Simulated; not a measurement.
# CaF6Pd, ωPBEh: a self-consistent calculation at fixed positions

Program: an electronic-structure code (development build), plane waves with its own PAW datasets. The cell is strained, with displaced atoms. It was generated, and needn't be a real material.

## Input

Lengths are in Å, energies in eV and positions fractional. Keys for the starting density, mixing and convergence are left out.

```yaml
crystal:
  lattice:
    - [2.613712, 4.464712, 0.005734]
    - [-2.677593, 4.501594, -0.029106]
    - [-2.623652, 1.500177, 4.976582]
  atoms:
    - { symbol: Ca, position: [0.502986, 0.983412, 0.498075] }
    - { symbol: F, position: [0.259085, 0.852662, 0.77447] }
    - { symbol: F, position: [0.906617, 0.44722, 0.793627] }
    - { symbol: F, position: [0.619875, 0.110315, 0.796384] }
    - { symbol: F, position: [0.767411, 0.1379, 0.206966] }
    - { symbol: F, position: [0.092072, 0.542485, 0.216822] }
    - { symbol: F, position: [0.369212, 0.88841, 0.202431] }
    - { symbol: Pd, position: [0.985717, 0.015738, 0.991951] }
kpoints:
  mp_grid: { grid: [3, 3, 2], shift: [0, 0, 0] }
magnetization:
  spin_polarized: false
scf:
  occupations: { method: fermi_dirac }
hamiltonian:
  pseudopotentials: { kind: paw }
  xc: wpbeh
basis:
  ecutwfc: 420
```

## Result

The hybrid ran on the mesh above. Its free energy and density were then corrected to a 4×5×4 mesh, by adding the change that a PBE run showed between the two meshes.

- Free energy: -13643.8890 eV per cell, -1705.4861 eV per atom (its zero depends on the PAW datasets)
- Valence electrons: 70
- k-points at the start of the run: 10
- Spin: not polarised

Electrons near each atom are the smooth valence density's integral over a sphere (radii in Å: Ca 1.40, F 0.96, Pd 1.40). The spheres may overlap, only waves up to 11 Å⁻¹ are summed, and the values aren't ionic charges.

| Atom | Electrons |
|---|---|
| Ca 1 | 8.56 |
| F 2 | 6.72 |
| F 3 | 6.77 |
| F 4 | 6.73 |
| F 5 | 6.78 |
| F 6 | 6.71 |
| F 7 | 6.73 |
| Pd 8 | 18.07 |

Long-wave Fourier components of the smooth valence density, as its integral over the cell times exp(-iG·r), in electrons:

| h k l | d, Å | Re | Im |
|---|---|---|---|
| 0 0 1 | 4.997 | 16.8 | 0.73 |
| 0 1 1 | 4.367 | 10.2 | -2.05 |
| 1 0 0 | 4.346 | 8.69 | 1.00 |
| 1 1 0 | 4.301 | 7.71 | -1.62 |
| 0 1 0 | 3.936 | 25.2 | -0.67 |
| 1 0 -1 | 3.861 | 22.7 | 2.52 |
| 1 1 1 | 3.839 | 24.2 | 0.81 |
| 1 0 1 | 2.900 | 13.7 | 0.98 |
| 1 1 -1 | 2.883 | 12.0 | -0.10 |
| 0 1 2 | 2.882 | 14.3 | -1.08 |
| 1 -1 -1 | 2.645 | 0.03 | 2.02 |
| 1 2 1 | 2.618 | 0.25 | -0.14 |
| 2 1 0 | 2.587 | 1.61 | 1.40 |
| 0 1 -1 | 2.526 | 4.62 | -2.49 |

This state isn't known to be the ground state.
